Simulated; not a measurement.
# ScFAg2, a composed functional: a self-consistent calculation at fixed positions

Program: an electronic-structure code (development build), plane waves with its own PAW datasets. The cell is a known structure type with other elements put in, at an estimated volume, with no exact symmetry. It was generated, and needn't be a real material.

## Input

Lengths are in Å, energies in eV and positions fractional. Keys for the starting density, mixing and convergence are left out.

```yaml
crystal:
  lattice:
    - [0.02386313, 3.15745325, 3.19228269]
    - [3.07351659, 0.03550638, 3.18063845]
    - [3.07050198, 3.1427954, 0.03852099]
  atoms:
    - { symbol: Sc, position: [0.502472, 0.451345, 0.529846] }
    - { symbol: F, position: [0.941991, 0.916219, 0.081181] }
    - { symbol: Ag, position: [0.315673, 0.19473, 0.231366] }
    - { symbol: Ag, position: [0.823743, 0.716882, 0.733279] }
kpoints:
  mp_grid: { grid: [5, 5, 5], shift: [0.0, 0.5, 0.5] }
magnetization:
  spin_polarized: false
scf:
  occupations: { method: fermi_dirac }
  lower_state_search: "off"
hamiltonian:
  pseudopotentials: { kind: paw }
  xc: { exchange: pbe, correlation: none }
basis:
  ecutwfc: 420
```

## Result

- Free energy: -17952.9424 eV per cell, -4488.2356 eV per atom (its zero depends on the PAW datasets)
- Energy extrapolated to zero smearing: -17952.9196 eV per cell
- Valence electrons: 56
- k-points at the start of the run: 63
- Spin: not polarised

Electrons near each atom are the smooth valence density's integral over a sphere (radii in Å: Sc 1.40, F 0.96, Ag 1.40). The spheres may overlap, only waves up to 11 Å⁻¹ are summed, and the values aren't ionic charges.

| Atom | Electrons |
|---|---|
| Sc 1 | 9.80 |
| F 2 | 6.67 |
| Ag 3 | 18.27 |
| Ag 4 | 18.26 |

Long-wave Fourier components of the smooth valence density, as its integral over the cell times exp(-iG·r), in electrons:

| h k l | d, Å | Re | Im |
|---|---|---|---|
| 1 1 1 | 3.639 | -4.62 | 1.58 |
| 1 0 0 | 3.601 | -1.02 | 1.89 |
| 0 1 0 | 3.585 | 0.10 | 1.31 |
| 0 0 1 | 3.580 | -1.74 | -1.50 |
| 1 1 0 | 3.167 | -15.9 | 10.3 |
| 1 0 1 | 3.132 | -12.7 | 6.20 |
| 0 1 1 | 3.060 | -11.7 | -8.79 |
| 2 1 1 | 2.245 | 24.9 | -5.50 |
| 1 2 1 | 2.210 | 25.2 | 9.56 |
| 0 1 -1 | 2.209 | 25.0 | 9.13 |
| 1 1 2 | 2.196 | 27.7 | 0.20 |
| 1 0 -1 | 2.191 | 23.4 | -5.62 |
| 1 -1 0 | 2.182 | 22.7 | -14.4 |
| 2 2 1 | 1.916 | 0.60 | 1.46 |

This state isn't known to be the ground state.
